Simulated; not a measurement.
# Hg2Cl8PdRb2, a composed functional: a self-consistent calculation at fixed positions

Program: an electronic-structure code (development build), plane waves with its own PAW datasets. The cell matches entry 1530145 of the Crystallography Open Database, at 1.031 times its volume per atom.

## Input

Lengths are in Å, energies in eV and positions fractional. Keys for the starting density, mixing and convergence are left out.

```yaml
crystal:
  lattice:
    - [5.789028, 3.448063, 0.0]
    - [5.789028, -3.448063, 0.0]
    - [3.395102, 0.0, -9.348265]
  atoms:
    - { symbol: Hg, position: [0.1336, 0.1336, 0.6018] }
    - { symbol: Hg, position: [0.8664, 0.8664, 0.3982] }
    - { symbol: Cl, position: [0.9191, 0.9191, 0.691] }
    - { symbol: Cl, position: [0.0809, 0.0809, 0.309] }
    - { symbol: Cl, position: [0.8981, 0.3693, 0.865] }
    - { symbol: Cl, position: [0.6307, 0.1019, 0.135] }
    - { symbol: Cl, position: [0.1019, 0.6307, 0.135] }
    - { symbol: Cl, position: [0.3693, 0.8981, 0.865] }
    - { symbol: Pd, position: [0.0, 0.0, 0.0] }
    - { symbol: Rb, position: [0.3732, 0.3732, 0.8335] }
    - { symbol: Rb, position: [0.6268, 0.6268, 0.1665] }
    - { symbol: Cl, position: [0.3472, 0.3472, 0.499] }
    - { symbol: Cl, position: [0.6528, 0.6528, 0.501] }
kpoints:
  mp_grid: { grid: [3, 3, 2], shift: [0.0, 0.0, 0.0] }
magnetization:
  spin_polarized: false
scf:
  occupations: { method: fermi_dirac, width: 0.0985 }
  lower_state_search: "off"
hamiltonian:
  pseudopotentials: { kind: paw }
  xc: { exchange: { rpbe: 0.33, pbe: 0.67 }, correlation: pbe }
basis:
  ecutwfc: 420
```

## Result

- Free energy: -49810.4048 eV per cell, -3831.5696 eV per atom (its zero depends on the PAW datasets)
- Energy extrapolated to zero smearing: -49810.4046 eV per cell
- Valence electrons: 132
- k-points at the start of the run: 8
- Spin: not polarised

Electrons near each atom are the smooth valence density's integral over a sphere (radii in Å: Hg 1.40, Cl 1.28, Pd 1.40, Rb 1.40). The spheres may overlap, only waves up to 11 Å⁻¹ are summed, and the values aren't ionic charges.

| Atom | Electrons |
|---|---|
| Hg 1 | 18.54 |
| Hg 2 | 18.54 |
| Cl 3 | 6.21 |
| Cl 4 | 6.21 |
| Cl 5 | 6.24 |
| Cl 6 | 6.24 |
| Cl 7 | 6.24 |
| Cl 8 | 6.24 |
| Pd 9 | 17.37 |
| Rb 10 | 7.46 |
| Rb 11 | 7.46 |
| Cl 12 | 6.22 |
| Cl 13 | 6.22 |

Long-wave Fourier components of the smooth valence density, as its integral over the cell times exp(-iG·r), in electrons:

| h k l | d, Å | Re | Im |
|---|---|---|---|
| 0 0 1 | 9.348 | -5.49 | 0.00 |
| 0 1 0 | 5.825 | 34.1 | 0.00 |
| 1 0 0 | 5.825 | 34.1 | 0.00 |
| 1 1 1 | 5.608 | 35.2 | 0.00 |
| 1 1 0 | 5.441 | 11.1 | 0.00 |
| 0 1 1 | 5.407 | 15.8 | 0.00 |
| 1 0 1 | 5.407 | 15.8 | 0.00 |
| 0 0 2 | 4.674 | 17.9 | 0.00 |
| 0 1 -1 | 4.582 | -21.3 | 0.00 |
| 1 0 -1 | 4.582 | -21.3 | 0.00 |
| 1 1 2 | 4.356 | -7.81 | 0.00 |
| 1 1 -1 | 4.130 | 1.54 | 0.00 |
| 0 1 2 | 4.022 | 1.80 | 0.00 |
| 1 0 2 | 4.022 | 1.80 | 0.00 |

This state isn't known to be the ground state.
